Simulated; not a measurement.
# Cl6Se2Pd, BLYP: a self-consistent calculation at fixed positions

Program: an electronic-structure code (development build), plane waves with its own PAW datasets. The cell is a known structure type with other elements put in, then strained and with its atoms displaced. It was generated, and needn't be a real material.

## Input

Lengths are in Å, energies in eV and positions fractional. Keys for the starting density, mixing and convergence are left out.

```yaml
crystal:
  lattice:
    - [4.300757, -0.036153, 0.004615]
    - [-0.587881, 6.8886, -0.144979]
    - [-1.11606, -2.281991, 7.997785]
  atoms:
    - { symbol: Cl, position: [0.277182, 0.190998, 0.435879] }
    - { symbol: Cl, position: [0.731106, 0.807701, 0.540658] }
    - { symbol: Se, position: [0.30225, 0.265239, 0.255443] }
    - { symbol: Se, position: [0.744177, 0.760009, 0.773966] }
    - { symbol: Cl, position: [0.290198, 0.173379, 0.843828] }
    - { symbol: Cl, position: [0.673017, 0.864535, 0.145948] }
    - { symbol: Pd, position: [0.996209, 0.015395, 0.017789] }
    - { symbol: Cl, position: [0.150054, 0.47656, 0.243968] }
    - { symbol: Cl, position: [0.874338, 0.533167, 0.793166] }
kpoints:
  mp_grid: { grid: [4, 3, 3], shift: [0.5, 0.5, 0.5] }
magnetization:
  spin_polarized: false
scf:
  occupations: { method: fermi_dirac }
  lower_state_search: "off"
hamiltonian:
  pseudopotentials: { kind: paw }
  xc: blyp
basis:
  ecutwfc: 420
```

## Result

- Free energy: -24446.7758 eV per cell, -2716.3084 eV per atom (its zero depends on the PAW datasets)
- Energy extrapolated to zero smearing: -24446.7744 eV per cell
- Valence electrons: 92
- k-points at the start of the run: 18
- Spin: not polarised

Electrons near each atom are the smooth valence density's integral over a sphere (radii in Å: Cl 1.28, Se 1.40, Pd 1.40). The spheres may overlap, only waves up to 11 Å⁻¹ are summed, and the values aren't ionic charges.

| Atom | Electrons |
|---|---|
| Cl 1 | 6.92 |
| Cl 2 | 6.30 |
| Se 3 | 17.21 |
| Se 4 | 16.21 |
| Cl 5 | 6.18 |
| Cl 6 | 6.30 |
| Pd 7 | 17.54 |
| Cl 8 | 7.19 |
| Cl 9 | 6.85 |

Long-wave Fourier components of the smooth valence density, as its integral over the cell times exp(-iG·r), in electrons:

| h k l | d, Å | Re | Im |
|---|---|---|---|
| 0 0 1 | 7.949 | 16.0 | -2.83 |
| 0 1 0 | 6.578 | 15.2 | -1.95 |
| 0 1 -1 | 6.015 | 40.0 | 1.17 |
| 0 1 1 | 4.461 | -10.8 | 0.42 |
| 1 0 0 | 4.225 | 10.7 | 0.15 |
| 1 0 -1 | 4.011 | 40.7 | -0.33 |
| 0 0 2 | 3.975 | -15.2 | 4.38 |
| 0 1 -2 | 3.959 | 14.3 | 6.14 |
| 1 -1 0 | 3.798 | 45.8 | 1.22 |
| 1 0 1 | 3.502 | -12.0 | 5.93 |
| 1 -1 1 | 3.459 | 16.5 | 1.26 |
| 1 1 -1 | 3.455 | 2.52 | 0.63 |
| 0 2 -1 | 3.416 | 8.65 | 0.64 |
| 1 -1 -1 | 3.395 | 2.13 | 2.54 |

This state isn't known to be the ground state.
